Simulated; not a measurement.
# Ge2Rh2TbAg2Br2As2, PBE: a self-consistent calculation at fixed positions

Program: an electronic-structure code (development build), plane waves with its own PAW datasets. The cell is a stack of two films. It was generated, and needn't be a real material.

## Input

Lengths are in Å, energies in eV and positions fractional. Keys for the starting density, mixing and convergence are left out.

```yaml
crystal:
  lattice:
    - [4.352883, -0.003083, -0.046083]
    - [2.179794, -4.805666, -0.037387]
    - [-0.121907, 0.034903, 11.801035]
  atoms:
    - { symbol: Ge, position: [0.01389, 0.182178, 0.083623] }
    - { symbol: Ge, position: [0.227127, 0.769548, 0.16906] }
    - { symbol: Rh, position: [0.40256, 0.408449, 0.038116] }
    - { symbol: Rh, position: [0.831644, 0.548781, 0.214797] }
    - { symbol: Tb, position: [0.552728, 0.105255, 0.296916] }
    - { symbol: Ag, position: [0.771279, 0.209058, 0.542797] }
    - { symbol: Ag, position: [0.093141, 0.535029, 0.842624] }
    - { symbol: Br, position: [0.435342, 0.875144, 0.460128] }
    - { symbol: Br, position: [0.782277, 0.194755, 0.766344] }
    - { symbol: As, position: [0.111689, 0.540207, 0.61659] }
    - { symbol: As, position: [0.436937, 0.864168, 0.916674] }
kpoints:
  mp_grid: { grid: [5, 4, 2], shift: [0.5, 0.0, 0.5] }
magnetization:
  spin_polarized: false
scf:
  occupations: { method: fermi_dirac }
  lower_state_search: "off"
hamiltonian:
  pseudopotentials: { kind: paw }
  xc: pbe
basis:
  ecutwfc: 420
```

## Result

- Free energy: -61793.1689 eV per cell, -5617.5608 eV per atom (its zero depends on the PAW datasets)
- Energy extrapolated to zero smearing: -61792.6664 eV per cell
- Valence electrons: 163
- k-points at the start of the run: 20
- Spin: not polarised

Electrons near each atom are the smooth valence density's integral over a sphere (radii in Å: Ge 1.40, Rh 1.40, Tb 1.40, Ag 1.40, Br 1.40, As 1.40). The spheres may overlap, only waves up to 11 Å⁻¹ are summed, and the values aren't ionic charges.

| Atom | Electrons |
|---|---|
| Ge 1 | 13.37 |
| Ge 2 | 13.45 |
| Rh 3 | 16.34 |
| Rh 4 | 16.37 |
| Tb 5 | 17.00 |
| Ag 6 | 17.97 |
| Ag 7 | 18.04 |
| Br 8 | 6.17 |
| Br 9 | 6.01 |
| As 10 | 13.70 |
| As 11 | 13.67 |

Long-wave Fourier components of the smooth valence density, as its integral over the cell times exp(-iG·r), in electrons:

| h k l | d, Å | Re | Im |
|---|---|---|---|
| 0 0 1 | 11.799 | 21.1 | -13.8 |
| 0 0 2 | 5.899 | 1.16 | -16.8 |
| 0 1 0 | 4.804 | -17.2 | -12.2 |
| 0 1 -1 | 4.459 | -10.1 | 25.3 |
| 0 1 1 | 4.440 | -13.9 | -2.78 |
| 1 1 0 | 3.966 | -0.95 | 12.3 |
| 1 0 0 | 3.962 | 4.71 | -6.57 |
| 0 0 3 | 3.933 | -21.0 | 27.3 |
| 1 1 -1 | 3.784 | 8.64 | -8.39 |
| 1 0 -1 | 3.775 | -11.0 | -41.3 |
| 1 0 1 | 3.738 | 7.08 | -11.7 |
| 0 1 -2 | 3.736 | 18.1 | -30.8 |
| 1 1 1 | 3.736 | -13.8 | -13.8 |
| 0 1 2 | 3.714 | -5.04 | -0.78 |

This state isn't known to be the ground state.
